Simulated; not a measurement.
# CsCd4As3, r2SCAN: a self-consistent calculation at fixed positions

Program: an electronic-structure code (development build), plane waves with its own PAW datasets. The cell is strained, with displaced atoms. It was generated, and needn't be a real material.

## Input

Lengths are in Å, energies in eV and positions fractional. Keys for the starting density, mixing and convergence are left out.

```yaml
crystal:
  lattice:
    - [4.289269, -0.062292, 0.003977]
    - [-0.062292, 4.43028, -0.07142]
    - [0.009536, -0.171239, 10.454155]
  atoms:
    - { symbol: Cs, position: [0.035005, 0.997976, 0.508156] }
    - { symbol: Cd, position: [0.027389, 0.505528, 0.168027] }
    - { symbol: Cd, position: [0.453228, 0.944116, 0.169045] }
    - { symbol: Cd, position: [0.923109, 0.540779, 0.825347] }
    - { symbol: Cd, position: [0.462124, 0.962918, 0.828583] }
    - { symbol: As, position: [0.515291, 0.484594, 0.307518] }
    - { symbol: As, position: [0.463414, 0.494876, 0.698258] }
    - { symbol: As, position: [0.989637, 0.958827, 0.993985] }
kpoints:
  mp_grid: { grid: [4, 4, 2], shift: [0.5, 0.5, 0.0] }
magnetization:
  spin_polarized: false
scf:
  occupations: { method: fermi_dirac }
  lower_state_search: "off"
hamiltonian:
  pseudopotentials: { kind: paw }
  xc: r2scan
basis:
  ecutwfc: 500
```

## Result

- Free energy: -53353.8632 eV per cell, -6669.2329 eV per atom (its zero depends on the PAW datasets)
- Energy extrapolated to zero smearing: -53353.8628 eV per cell
- Valence electrons: 134
- k-points at the start of the run: 16
- Spin: not polarised

Electrons near each atom are the smooth valence density's integral over a sphere (radii in Å: Cs 1.40, Cd 1.40, As 1.40). The spheres may overlap, only waves up to 11 Å⁻¹ are summed, and the values aren't ionic charges.

| Atom | Electrons |
|---|---|
| Cs 1 | 6.71 |
| Cd 2 | 18.87 |
| Cd 3 | 18.85 |
| Cd 4 | 19.00 |
| Cd 5 | 18.92 |
| As 6 | 14.18 |
| As 7 | 14.34 |
| As 8 | 14.25 |

Long-wave Fourier components of the smooth valence density, as its integral over the cell times exp(-iG·r), in electrons:

| h k l | d, Å | Re | Im |
|---|---|---|---|
| 0 0 1 | 10.450 | 33.4 | 1.64 |
| 0 0 2 | 5.225 | -38.7 | 0.02 |
| 0 1 0 | 4.427 | -8.56 | 15.7 |
| 1 0 0 | 4.288 | -8.01 | -5.69 |
| 0 1 -1 | 4.125 | 17.0 | 8.86 |
| 0 1 1 | 4.030 | 12.2 | 11.2 |
| 1 0 1 | 3.969 | 8.67 | -0.38 |
| 1 0 -1 | 3.965 | 20.4 | 0.90 |
| 0 0 3 | 3.483 | -32.4 | -1.65 |
| 0 1 -2 | 3.433 | 32.9 | -4.09 |
| 0 1 2 | 3.325 | 30.5 | -1.85 |
| 1 0 2 | 3.317 | 20.3 | 0.49 |
| 1 0 -2 | 3.313 | 41.2 | 4.56 |
| 1 -1 0 | 3.125 | -17.7 | -9.40 |

This state isn't known to be the ground state.
